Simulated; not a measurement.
# Sr3Li3N6Sn2, a composed functional: a self-consistent calculation at fixed positions

Program: an electronic-structure code (development build), plane waves with its own PAW datasets. The cell is a crystal's, with a point defect. It was generated, and needn't be a real material.

## Input

Lengths are in Å, energies in eV and positions fractional. Keys for the starting density, mixing and convergence are left out.

```yaml
crystal:
  lattice:
    - [3.17409, 5.206352, -0.033769]
    - [3.219732, -5.234316, -0.050122]
    - [0.232975, -0.010942, -6.428741]
  atoms:
    - { symbol: Sr, position: [0.009905, 0.000925, 0.998274] }
    - { symbol: Li, position: [0.816432, 0.457999, 0.124855] }
    - { symbol: Li, position: [0.46223, 0.808691, 0.114717] }
    - { symbol: Li, position: [0.188832, 0.542167, 0.886569] }
    - { symbol: Sr, position: [0.192214, 0.810906, 0.500087] }
    - { symbol: Sr, position: [0.8155, 0.194188, 0.492699] }
    - { symbol: "N", position: [0.543943, 0.865273, 0.800144] }
    - { symbol: "N", position: [0.140807, 0.455314, 0.202314] }
    - { symbol: "N", position: [0.454126, 0.139479, 0.195967] }
    - { symbol: "N", position: [0.864961, 0.544474, 0.805253] }
    - { symbol: "N", position: [0.30182, 0.296612, 0.62777] }
    - { symbol: "N", position: [0.686466, 0.699789, 0.36208] }
    - { symbol: Sn, position: [0.610812, 0.623648, 0.673902] }
    - { symbol: Sn, position: [0.384835, 0.386755, 0.322589] }
kpoints:
  mp_grid: { grid: [4, 4, 3], shift: [0.0, 0.0, 0.5] }
magnetization:
  spin_polarized: false
scf:
  occupations: { method: fermi_dirac }
  lower_state_search: "off"
hamiltonian:
  pseudopotentials: { kind: paw }
  xc:
    exchange: { pbe: { weight: 1.0, kappa: 1.215, mu: 0.1136 } }
    correlation: pbesol
basis:
  ecutwfc: 420
```

## Result

- Free energy: -25226.9268 eV per cell, -1801.9233 eV per atom (its zero depends on the PAW datasets)
- Energy extrapolated to zero smearing: -25226.8191 eV per cell
- Valence electrons: 97
- k-points at the start of the run: 26
- Spin: not polarised

Electrons near each atom are the smooth valence density's integral over a sphere (radii in Å: Sr 1.40, Li 1.40, N 1.02, Sn 1.40). The spheres may overlap, only waves up to 11 Å⁻¹ are summed, and the values aren't ionic charges.

| Atom | Electrons |
|---|---|
| Sr 1 | 8.02 |
| Li 2 | 3.18 |
| Li 3 | 3.18 |
| Li 4 | 3.24 |
| Sr 5 | 8.10 |
| Sr 6 | 8.10 |
| N 7 | 4.80 |
| N 8 | 4.89 |
| N 9 | 4.76 |
| N 10 | 4.72 |
| N 11 | 4.81 |
| N 12 | 4.87 |
| Sn 13 | 13.14 |
| Sn 14 | 13.38 |

Long-wave Fourier components of the smooth valence density, as its integral over the cell times exp(-iG·r), in electrons:

| h k l | d, Å | Re | Im |
|---|---|---|---|
| 0 0 1 | 6.425 | -13.4 | -2.42 |
| 0 1 0 | 5.469 | -13.4 | 2.54 |
| 1 0 0 | 5.427 | -10.9 | -1.74 |
| 1 -1 0 | 5.220 | 16.0 | 2.96 |
| 0 1 1 | 4.258 | -7.57 | 1.79 |
| 1 0 1 | 4.231 | -2.52 | 0.97 |
| 0 1 -1 | 4.077 | 20.9 | 1.00 |
| 1 0 -1 | 4.066 | 20.6 | -1.89 |
| 1 -1 -1 | 4.058 | -3.46 | -0.42 |
| 1 -1 1 | 4.046 | -5.68 | 0.80 |
| 0 0 2 | 3.213 | -7.26 | -1.47 |
| 1 1 0 | 3.193 | -2.22 | -2.75 |
| 1 -2 0 | 3.067 | -9.10 | 0.24 |
| 2 -1 0 | 3.045 | -12.3 | -2.57 |

This state isn't known to be the ground state.
